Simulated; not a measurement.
# B2Ni2, a composed functional: a self-consistent calculation at fixed positions

Program: an electronic-structure code (development build), plane waves with its own PAW datasets. The cell is a known structure type with other elements put in, then strained and with its atoms displaced. It was generated, and needn't be a real material.

## Input

Lengths are in Å, energies in eV and positions fractional. Keys for the starting density, mixing and convergence are left out.

```yaml
crystal:
  lattice:
    - [1.328598, 2.372525, -0.025654]
    - [-1.323517, 2.369592, 0.00418]
    - [-0.049397, -0.020528, 4.376612]
  atoms:
    - { symbol: B, position: [0.668762, 0.678457, 0.007204] }
    - { symbol: B, position: [0.347527, 0.339419, 0.49132] }
    - { symbol: Ni, position: [0.69023, 0.676475, 0.371178] }
    - { symbol: Ni, position: [0.345279, 0.353284, 0.874966] }
kpoints:
  mp_grid: { grid: [5, 5, 3], shift: [0, 0, 0] }
magnetization:
  spin_polarized: false
scf:
  occupations: { method: fermi_dirac }
hamiltonian:
  pseudopotentials: { kind: paw }
  xc: { preset: r2scan0, exx: 0.103 }
basis:
  ecutwfc: 500
```

## Result

The hybrid ran on the mesh above. Its free energy and density were then corrected to a 8×8×4 mesh, by adding the change that an r2SCAN run showed between the two meshes.

- Free energy: -11991.8905 eV per cell, -2997.9726 eV per atom (its zero depends on the PAW datasets)
- Valence electrons: 42
- k-points at the start of the run: 38
- Spin: not polarised

Electrons near each atom are the smooth valence density's integral over a sphere (radii in Å: B 1.15, Ni 1.38). The spheres may overlap, only waves up to 11 Å⁻¹ are summed, and the values aren't ionic charges.

| Atom | Electrons |
|---|---|
| B 1 | 5.31 |
| B 2 | 5.21 |
| Ni 3 | 20.06 |
| Ni 4 | 19.86 |

Long-wave Fourier components of the smooth valence density, as the integral over the cell of the density times exp(-iG·r), in electrons:

| h k l | d, Å | Re | Im |
|---|---|---|---|
| 0 0 1 | 4.376 | 0.27 | -0.47 |
| 1 1 0 | 2.371 | -12.7 | 2.55 |
| 1 0 0 | 2.316 | -11.9 | 1.28 |
| 0 1 0 | 2.312 | -13.2 | 1.21 |
| 0 0 2 | 2.188 | 1.05 | 22.5 |
| 1 1 -1 | 2.093 | 15.6 | 8.80 |
| 1 1 1 | 2.077 | -10.6 | 14.5 |
| 1 0 -1 | 2.068 | -15.1 | -10.7 |
| 0 1 1 | 2.057 | 11.8 | -12.6 |
| 0 1 -1 | 2.032 | -14.1 | -10.4 |
| 1 0 1 | 2.027 | 11.8 | -13.3 |
| 1 1 -2 | 1.615 | 1.90 | 8.74 |
| 1 0 -2 | 1.610 | 0.81 | 7.52 |
| 0 1 2 | 1.601 | -0.75 | -9.21 |

This state isn't known to be the ground state. Spin polarisation was switched off, and a magnetic state may lie much lower.
